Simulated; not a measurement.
# B2Pt6Na2, PBE: a self-consistent calculation at fixed positions

Program: an electronic-structure code (development build), plane waves with its own PAW datasets. The cell is strained, with displaced atoms. It was generated, and needn't be a real material.

## Input

Lengths are in Å, energies in eV and positions fractional. Keys for the starting density, mixing and convergence are left out.

```yaml
crystal:
  lattice:
    - [2.741845, 5.031471, 0.048918]
    - [-2.822055, 5.07778, 0.053616]
    - [-0.004661, 0.058739, 5.297705]
  atoms:
    - { symbol: B, position: [0.294511, 0.333236, 0.463856] }
    - { symbol: B, position: [0.722372, 0.62712, 0.508348] }
    - { symbol: Pt, position: [0.505345, 0.506209, 0.261766] }
    - { symbol: Pt, position: [0.495471, 0.015412, 0.233835] }
    - { symbol: Pt, position: [0.969267, 0.456087, 0.26278] }
    - { symbol: Pt, position: [0.010808, 0.456597, 0.779424] }
    - { symbol: Pt, position: [0.489876, 0.961427, 0.733149] }
    - { symbol: Pt, position: [0.492395, 0.505768, 0.78582] }
    - { symbol: Na, position: [0.030269, 0.972217, 0.008636] }
    - { symbol: Na, position: [0.007926, 0.973619, 0.503283] }
kpoints:
  mp_grid: { grid: [4, 4, 4], shift: [0.5, 0.0, 0.0] }
magnetization:
  spin_polarized: false
scf:
  occupations: { method: fermi_dirac }
  lower_state_search: "off"
hamiltonian:
  pseudopotentials: { kind: paw }
  xc: pbe
basis:
  ecutwfc: 420
```

## Result

- Free energy: -78424.0144 eV per cell, -7842.4014 eV per atom (its zero depends on the PAW datasets)
- Energy extrapolated to zero smearing: -78423.9604 eV per cell
- Valence electrons: 132
- k-points at the start of the run: 32
- Spin: not polarised

Electrons near each atom are the smooth valence density's integral over a sphere (radii in Å: B 1.15, Pt 1.40, Na 1.40). The spheres may overlap, only waves up to 11 Å⁻¹ are summed, and the values aren't ionic charges.

| Atom | Electrons |
|---|---|
| B 1 | 3.47 |
| B 2 | 3.99 |
| Pt 3 | 17.24 |
| Pt 4 | 17.17 |
| Pt 5 | 17.73 |
| Pt 6 | 17.27 |
| Pt 7 | 17.21 |
| Pt 8 | 17.06 |
| Na 9 | 8.46 |
| Na 10 | 8.40 |

Long-wave Fourier components of the smooth valence density, as its integral over the cell times exp(-iG·r), in electrons:

| h k l | d, Å | Re | Im |
|---|---|---|---|
| 0 0 1 | 5.297 | -0.79 | -1.18 |
| 1 1 0 | 5.053 | -14.3 | -13.6 |
| 0 1 0 | 4.907 | -16.1 | -2.44 |
| 1 0 0 | 4.841 | -15.2 | -1.57 |
| 1 1 1 | 3.696 | 3.66 | -0.77 |
| 0 1 1 | 3.621 | -5.74 | -0.45 |
| 1 1 -1 | 3.618 | 2.02 | 0.50 |
| 1 0 1 | 3.589 | 4.24 | -1.34 |
| 0 1 -1 | 3.579 | 3.54 | -0.43 |
| 1 0 -1 | 3.558 | -3.99 | -1.76 |
| 1 2 0 | 2.903 | -8.13 | 12.9 |
| 2 1 0 | 2.861 | -4.21 | -4.89 |
| 1 -1 0 | 2.782 | -5.15 | 1.51 |
| 0 0 2 | 2.648 | -40.2 | 6.11 |

This state isn't known to be the ground state.
